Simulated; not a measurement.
# As2Pt6, a composed functional: a self-consistent calculation at fixed positions

Program: an electronic-structure code (development build), plane waves with its own PAW datasets. The cell is a known structure type with other elements put in, then strained and with its atoms displaced. It was generated, and needn't be a real material.

## Input

Lengths are in Å, energies in eV and positions fractional. Keys for the starting density, mixing and convergence are left out.

```yaml
crystal:
  lattice:
    - [5.081283, 0.042063, 0.036635]
    - [0.042063, 5.077257, 0.022172]
    - [0.036635, 0.022172, 5.073212]
  atoms:
    - { symbol: As, position: [0.996264, 0.03833, 0.002189] }
    - { symbol: As, position: [0.504354, 0.505663, 0.481898] }
    - { symbol: Pt, position: [0.270357, 0.984029, 0.481258] }
    - { symbol: Pt, position: [0.470961, 0.782953, 0.010166] }
    - { symbol: Pt, position: [0.717272, 0.013431, 0.491331] }
    - { symbol: Pt, position: [0.527585, 0.221343, 0.007773] }
    - { symbol: Pt, position: [0.940035, 0.497532, 0.74772] }
    - { symbol: Pt, position: [0.973017, 0.510941, 0.24192] }
kpoints:
  mp_grid: { grid: [4, 4, 4], shift: [0.0, 0.5, 0.0] }
magnetization:
  spin_polarized: false
scf:
  occupations: { method: fermi_dirac }
  lower_state_search: "off"
hamiltonian:
  pseudopotentials: { kind: paw }
  xc: { exchange: r2scan, correlation: pbe }
basis:
  ecutwfc: 500
```

## Result

- Free energy: -84933.1599 eV per cell, -10616.6450 eV per atom (its zero depends on the PAW datasets)
- Energy extrapolated to zero smearing: -84933.0585 eV per cell
- Valence electrons: 138
- k-points at the start of the run: 32
- Spin: not polarised

Electrons near each atom are the smooth valence density's integral over a sphere (radii in Å: As 1.40, Pt 1.40). The spheres may overlap, only waves up to 11 Å⁻¹ are summed, and the values aren't ionic charges.

| Atom | Electrons |
|---|---|
| As 1 | 14.04 |
| As 2 | 14.03 |
| Pt 3 | 17.17 |
| Pt 4 | 17.21 |
| Pt 5 | 17.21 |
| Pt 6 | 17.29 |
| Pt 7 | 17.07 |
| Pt 8 | 17.06 |

Long-wave Fourier components of the smooth valence density, as its integral over the cell times exp(-iG·r), in electrons:

| h k l | d, Å | Re | Im |
|---|---|---|---|
| 1 0 0 | 5.080 | -5.71 | 8.34 |
| 0 1 0 | 5.077 | 5.27 | -1.61 |
| 0 0 1 | 5.073 | 0.69 | -5.84 |
| 1 1 0 | 3.621 | -4.59 | -9.28 |
| 1 0 1 | 3.616 | -1.33 | 2.15 |
| 0 1 1 | 3.604 | 2.53 | -4.60 |
| 0 1 -1 | 3.573 | -0.12 | -1.85 |
| 1 0 -1 | 3.564 | 5.30 | -2.12 |
| 1 -1 0 | 3.562 | -17.7 | -4.74 |
| 1 1 1 | 2.970 | 2.80 | -1.82 |
| 1 1 -1 | 2.925 | -1.36 | -1.12 |
| 1 -1 1 | 2.921 | -2.16 | 2.39 |
| 1 -1 -1 | 2.909 | -3.71 | 2.32 |
| 2 0 0 | 2.540 | 32.7 | 8.07 |

This state isn't known to be the ground state.
